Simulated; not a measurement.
# O6SrKCuTe, r2SCAN: a self-consistent calculation at fixed positions

Program: an electronic-structure code (development build), plane waves with its own PAW datasets. The cell is a crystal's, with a point defect. It was generated, and needn't be a real material.

## Input

Lengths are in Å, energies in eV and positions fractional. Keys for the starting density, mixing and convergence are left out.

```yaml
crystal:
  lattice:
    - [0.002131, 5.428387, -0.002313]
    - [5.419474, 0.002131, 0.003836]
    - [2.707812, 2.717062, -4.218411]
  atoms:
    - { symbol: O, position: [0.289222, 0.348759, 0.93935] }
    - { symbol: O, position: [0.313226, 0.814698, 0.00066] }
    - { symbol: O, position: [0.819633, 0.697176, 0.027386] }
    - { symbol: O, position: [0.702313, 0.189648, 0.998866] }
    - { symbol: O, position: [0.2655, 0.298512, 0.450869] }
    - { symbol: O, position: [0.726277, 0.727336, 0.523378] }
    - { symbol: Sr, position: [0.748824, 0.246248, 0.510581] }
    - { symbol: K, position: [0.235172, 0.716014, 0.550891] }
    - { symbol: Cu, position: [0.958591, 0.940412, 0.066875] }
    - { symbol: Te, position: [0.481823, 0.503653, 0.017042] }
kpoints:
  mp_grid: { grid: [4, 4, 4], shift: [0.5, 0.5, 0.5] }
magnetization:
  spin_polarized: false
scf:
  occupations: { method: fermi_dirac }
  lower_state_search: "off"
hamiltonian:
  pseudopotentials: { kind: paw }
  xc: r2scan
basis:
  ecutwfc: 500
```

## Result

- Free energy: -22132.1344 eV per cell, -2213.2134 eV per atom (its zero depends on the PAW datasets)
- Energy extrapolated to zero smearing: -22132.0682 eV per cell
- Valence electrons: 90
- k-points at the start of the run: 32
- Spin: not polarised

Electrons near each atom are the smooth valence density's integral over a sphere (radii in Å: O 0.95, Sr 1.40, K 1.40, Cu 1.40, Te 1.40). The spheres may overlap, only waves up to 11 Å⁻¹ are summed, and the values aren't ionic charges.

| Atom | Electrons |
|---|---|
| O 1 | 5.97 |
| O 2 | 5.78 |
| O 3 | 5.77 |
| O 4 | 5.64 |
| O 5 | 5.80 |
| O 6 | 5.69 |
| Sr 7 | 8.07 |
| K 8 | 8.00 |
| Cu 9 | 19.47 |
| Te 10 | 15.65 |

Long-wave Fourier components of the smooth valence density, as its integral over the cell times exp(-iG·r), in electrons:

| h k l | d, Å | Re | Im |
|---|---|---|---|
| 1 0 1 | 4.567 | 4.38 | -3.68 |
| 1 0 0 | 4.564 | 0.56 | 2.59 |
| 0 1 0 | 4.563 | -1.04 | 6.98 |
| 0 1 1 | 4.557 | 6.23 | 0.81 |
| 0 0 1 | 4.219 | 23.9 | -5.09 |
| 1 1 1 | 3.837 | 22.3 | 7.08 |
| 1 -1 0 | 3.834 | 22.6 | 0.29 |
| 1 -1 1 | 2.840 | 18.3 | -11.1 |
| 1 1 0 | 2.839 | 19.9 | 14.5 |
| 1 1 2 | 2.838 | 20.5 | -4.87 |
| 1 -1 -1 | 2.835 | 21.4 | 5.18 |
| 2 0 1 | 2.714 | 26.3 | 7.51 |
| 0 2 1 | 2.710 | 25.7 | 4.28 |
| 1 0 2 | 2.498 | 6.06 | -6.50 |

This state isn't known to be the ground state.
